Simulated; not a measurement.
# AgMnO2, PBE with spin-orbit coupling: a self-consistent calculation at fixed positions

Program: an electronic-structure code (development build), plane waves with its own PAW datasets. The cell is a known structure type with other elements put in, at an estimated volume. It was generated, and needn't be a real material.

## Input

Lengths are in Å, energies in eV and positions fractional. Keys for the starting density, mixing and convergence are left out.

```yaml
crystal:
  lattice:
    - [0.0, 3.01728283, 0.0]
    - [2.89278332, -1.50864142, 0.0]
    - [1.55541817, 0.0, -5.9713222]
  atoms:
    - { symbol: Ag, position: [0.5, 0.0, 0.5] }
    - { symbol: Mn, position: [0.0, 0.0, 0.0], spin: 4.5, spin_axis: [0.25207, 0.0, -0.96771] }
    - { symbol: O, position: [0.416, 0.832, 0.857] }
    - { symbol: O, position: [0.584, 0.168, 0.143] }
kpoints:
  mp_grid: { grid: [7, 6, 3], shift: [0.5, 0.5, 0.0] }
magnetization:
  noncollinear: true
  spin_orbit: true
scf:
  occupations: { method: fermi_dirac }
hamiltonian:
  pseudopotentials: { kind: paw_fr }
  xc: pbe
basis:
  ecutwfc: 420
```

## Result

- Free energy: -12625.7680 eV per cell, -3156.4420 eV per atom (its zero depends on the PAW datasets)
- Energy extrapolated to zero smearing: -12625.7610 eV per cell
- Valence electrons: 46
- k-points at the start of the run: 63
- Spin: spinor wavefunctions
- Total spin moment of the cell: about (-3.1, 0.0, -2.4) μB

Electrons near each atom are the smooth valence density's integral over a sphere (radii in Å: Ag 1.40, Mn 1.40, O 0.95). The spheres may overlap, only waves up to 11 Å⁻¹ are summed, and the values aren't ionic charges. The spin moments are the program's own, under a smooth weight round each atom that overlaps its neighbours', so an atom can show some of a neighbour's spin and they needn't add up to the total.

| Atom | Electrons | Spin moment (x, y, z), μB |
|---|---|---|
| Ag 1 | 18.03 | -0.03, 0.00, -0.02 |
| Mn 2 | 15.38 | -2.69, 0.00, -2.05 |
| O 3 | 5.73 | -0.42, 0.00, -0.32 |
| O 4 | 5.73 | -0.42, 0.00, -0.32 |

Long-wave Fourier components of the smooth valence density, as its integral over the cell times exp(-iG·r), in electrons:

| h k l | d, Å | Re | Im |
|---|---|---|---|
| 0 0 1 | 5.971 | 3.40 | 0.00 |
| 0 0 2 | 2.986 | 20.9 | 0.00 |
| 0 1 1 | 2.823 | -5.36 | 0.00 |
| 0 1 0 | 2.799 | 25.9 | 0.00 |
| 1 -1 0 | 2.656 | -9.02 | 0.00 |
| 1 0 0 | 2.656 | -9.02 | 0.00 |
| 1 -1 -1 | 2.542 | 19.1 | 0.00 |
| 1 0 1 | 2.542 | 19.1 | 0.00 |
| 0 1 2 | 2.361 | 11.9 | 0.00 |
| 1 0 -1 | 2.326 | 11.9 | 0.00 |
| 1 -1 1 | 2.326 | 11.9 | 0.00 |
| 0 1 -1 | 2.320 | 5.62 | 0.00 |
| 1 -1 -2 | 2.114 | 3.36 | 0.00 |
| 1 0 2 | 2.114 | 3.36 | 0.00 |

This state isn't known to be the ground state.
